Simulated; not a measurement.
# NaCl, a composed functional: a self-consistent calculation at fixed positions

Program: an electronic-structure code (development build), plane waves with its own PAW datasets. The cell is a known structure type with other elements put in, then strained and with its atoms displaced. It was generated, and needn't be a real material.

## Input

Lengths are in Å, energies in eV and positions fractional. Keys for the starting density, mixing and convergence are left out.

```yaml
crystal:
  lattice:
    - [0.147949, 2.921325, 3.059063]
    - [2.966215, 0.212191, 2.994821]
    - [3.11411, 3.004979, 0.064295]
  atoms:
    - { symbol: Na, position: [0.971228, 0.047833, 0.970751] }
    - { symbol: Cl, position: [0.55613, 0.541611, 0.509646] }
kpoints:
  mp_grid: { grid: [5, 6, 5], shift: [0.5, 0.0, 0.0] }
magnetization:
  spin_polarized: false
scf:
  occupations: { method: fermi_dirac }
  lower_state_search: "off"
hamiltonian:
  pseudopotentials: { kind: paw }
  xc: { exchange: { pbe: 0.11, rpw86: 0.89 }, correlation: vwn5 }
basis:
  ecutwfc: 420
```

## Result

- Free energy: -2621.5801 eV per cell, -1310.7901 eV per atom (its zero depends on the PAW datasets)
- Energy extrapolated to zero smearing: -2621.5801 eV per cell
- Valence electrons: 16
- k-points at the start of the run: 76
- Spin: not polarised

Electrons near each atom are the smooth valence density's integral over a sphere (radii in Å: Na 1.40, Cl 1.28). The spheres may overlap, only waves up to 11 Å⁻¹ are summed, and the values aren't ionic charges.

| Atom | Electrons |
|---|---|
| Na 1 | 8.25 |
| Cl 2 | 6.26 |

Long-wave Fourier components of the smooth valence density, as its integral over the cell times exp(-iG·r), in electrons:

| h k l | d, Å | Re | Im |
|---|---|---|---|
| 1 1 1 | 3.557 | 3.60 | 3.25 |
| 0 0 1 | 3.454 | 2.60 | 1.55 |
| 1 0 0 | 3.320 | 2.96 | 2.68 |
| 0 1 0 | 3.223 | 2.72 | -1.01 |
| 1 1 0 | 2.993 | 9.51 | -2.85 |
| 0 1 1 | 2.955 | 9.89 | -1.88 |
| 1 0 1 | 2.844 | 9.08 | 0.99 |
| 1 1 2 | 2.162 | 6.77 | 0.19 |
| 2 1 1 | 2.108 | 6.22 | -0.07 |
| 1 0 -1 | 2.106 | 7.12 | -0.49 |
| 1 2 1 | 2.099 | 6.34 | -2.61 |
| 0 1 -1 | 2.018 | 6.15 | -2.78 |
| 1 -1 0 | 1.952 | 5.90 | 2.30 |
| 1 2 2 | 1.837 | 4.46 | 0.57 |

This state isn't known to be the ground state.
